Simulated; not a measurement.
# Ag3Te3SnLuAu, r2SCAN: a self-consistent calculation at fixed positions

Program: an electronic-structure code (development build), plane waves with its own PAW datasets. The cell is a stack of two films. It was generated, and needn't be a real material.

## Input

Lengths are in Å, energies in eV and positions fractional. Keys for the starting density, mixing and convergence are left out.

```yaml
crystal:
  lattice:
    - [6.217583, 0.05033, 0.001328]
    - [-0.035589, -4.450845, 0.010639]
    - [0.001945, -0.022037, 9.119364]
  atoms:
    - { symbol: Ag, position: [0.393771, 0.364622, 0.09778] }
    - { symbol: Ag, position: [0.903465, 0.819131, 0.327705] }
    - { symbol: Ag, position: [0.436008, 0.357726, 0.487144] }
    - { symbol: Te, position: [0.953936, 0.295988, 0.090309] }
    - { symbol: Te, position: [0.402883, 0.844804, 0.309793] }
    - { symbol: Te, position: [0.903883, 0.403651, 0.498687] }
    - { symbol: Sn, position: [0.466765, 0.186287, 0.825773] }
    - { symbol: Lu, position: [0.055577, 0.126715, 0.809566] }
    - { symbol: Au, position: [0.798948, 0.69841, 0.821704] }
kpoints:
  mp_grid: { grid: [3, 4, 2], shift: [0.0, 0.5, 0.0] }
magnetization:
  spin_polarized: false
scf:
  occupations: { method: fermi_dirac }
  lower_state_search: "off"
hamiltonian:
  pseudopotentials: { kind: paw }
  xc: r2scan
basis:
  ecutwfc: 500
```

## Result

- Free energy: -77740.7958 eV per cell, -8637.8662 eV per atom (its zero depends on the PAW datasets)
- Energy extrapolated to zero smearing: -77740.7157 eV per cell
- Valence electrons: 163
- k-points at the start of the run: 12
- Spin: not polarised

Electrons near each atom are the smooth valence density's integral over a sphere (radii in Å: Ag 1.40, Te 1.40, Sn 1.40, Lu 1.40, Au 1.40). The spheres may overlap, only waves up to 11 Å⁻¹ are summed, and the values aren't ionic charges.

| Atom | Electrons |
|---|---|
| Ag 1 | 18.02 |
| Ag 2 | 18.10 |
| Ag 3 | 17.98 |
| Te 4 | 14.12 |
| Te 5 | 14.11 |
| Te 6 | 14.15 |
| Sn 7 | 12.30 |
| Lu 8 | 23.11 |
| Au 9 | 17.90 |

Long-wave Fourier components of the smooth valence density, as its integral over the cell times exp(-iG·r), in electrons:

| h k l | d, Å | Re | Im |
|---|---|---|---|
| 0 0 1 | 9.119 | 2.88 | -0.13 |
| 1 0 0 | 6.217 | 12.6 | 2.28 |
| 1 0 1 | 5.138 | -1.45 | 8.26 |
| 1 0 -1 | 5.136 | 14.2 | -18.1 |
| 0 0 2 | 4.560 | -10.2 | 32.9 |
| 0 1 0 | 4.450 | -6.41 | -28.3 |
| 0 1 1 | 4.007 | 24.1 | -4.79 |
| 0 1 -1 | 3.992 | -9.00 | -22.6 |
| 1 0 2 | 3.678 | -24.8 | 7.51 |
| 1 0 -2 | 3.676 | -2.25 | -13.7 |
| 1 -1 0 | 3.647 | 38.1 | -12.5 |
| 1 1 0 | 3.591 | -12.7 | 0.29 |
| 1 -1 -1 | 3.390 | 5.17 | -7.14 |
| 1 -1 1 | 3.382 | 19.7 | 25.5 |

This state isn't known to be the ground state.
